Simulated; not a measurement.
# N2Mg4F2, r2SCAN: a self-consistent calculation at fixed positions

Program: an electronic-structure code (development build), plane waves with its own PAW datasets. The cell matches entry 1528308 of the Crystallography Open Database, at 1.021 times its volume per atom.

## Input

Lengths are in Å, energies in eV and positions fractional. Keys for the starting density, mixing and convergence are left out.

```yaml
crystal:
  lattice:
    - [-2.10760653, 2.10760653, 5.05604032]
    - [2.10760653, -2.10760653, 5.05604032]
    - [2.10760653, 2.10760653, -5.05604032]
  atoms:
    - { symbol: "N", position: [0.5, 0.5, 0.0] }
    - { symbol: "N", position: [0.25, 0.75, 0.5] }
    - { symbol: Mg, position: [0.1595, 0.1595, 0.0] }
    - { symbol: Mg, position: [0.9095, 0.4095, 0.5] }
    - { symbol: Mg, position: [0.5905, 0.0905, 0.5] }
    - { symbol: Mg, position: [0.8405, 0.8405, 0.0] }
    - { symbol: F, position: [0.0, 0.0, 0.0] }
    - { symbol: F, position: [0.75, 0.25, 0.5] }
kpoints:
  mp_grid: { grid: [5, 5, 6], shift: [0.0, 0.0, 0.5] }
magnetization:
  spin_polarized: false
scf:
  occupations: { method: fermi_dirac }
hamiltonian:
  pseudopotentials: { kind: paw }
  xc: r2scan
total_charge: 2
basis:
  ecutwfc: 500
```

## Result

- Free energy: -10105.9233 eV per cell, -1263.2404 eV per atom (its zero depends on the PAW datasets)
- Energy extrapolated to zero smearing: -10105.8724 eV per cell
- Valence electrons: 62
- k-points at the start of the run: 45
- Spin: not polarised

Electrons near each atom are the smooth valence density's integral over a sphere (radii in Å: N 1.02, Mg 1.40, F 0.96). The spheres may overlap, only waves up to 11 Å⁻¹ are summed, and the values aren't ionic charges.

| Atom | Electrons |
|---|---|
| N 1 | 4.44 |
| N 2 | 4.44 |
| Mg 3 | 10.24 |
| Mg 4 | 10.24 |
| Mg 5 | 10.24 |
| Mg 6 | 10.24 |
| F 7 | 6.96 |
| F 8 | 6.96 |

Long-wave Fourier components of the smooth valence density, as its integral over the cell times exp(-iG·r), in electrons:

| h k l | d, Å | Re | Im |
|---|---|---|---|
| 0 1 0 | 3.891 | 10.3 | -10.3 |
| 0 1 -1 | 3.891 | 10.3 | 10.3 |
| 1 0 0 | 3.891 | 10.3 | 10.3 |
| 1 0 -1 | 3.891 | 10.3 | -10.3 |
| 1 2 -2 | 2.632 | -11.1 | 11.1 |
| 1 2 -1 | 2.632 | -11.1 | -11.1 |
| 2 1 -2 | 2.632 | -11.1 | -11.1 |
| 2 1 -1 | 2.632 | -11.1 | 11.1 |
| 0 2 -1 | 2.568 | 4.68 | 0.00 |
| 1 1 0 | 2.568 | 4.68 | 0.00 |
| 1 1 -2 | 2.568 | 4.68 | 0.00 |
| 2 0 -1 | 2.568 | 4.68 | 0.00 |
| 2 2 -2 | 2.528 | -1.06 | 0.00 |
| 1 -1 1 | 2.108 | 36.5 | 0.00 |

This state isn't known to be the ground state.
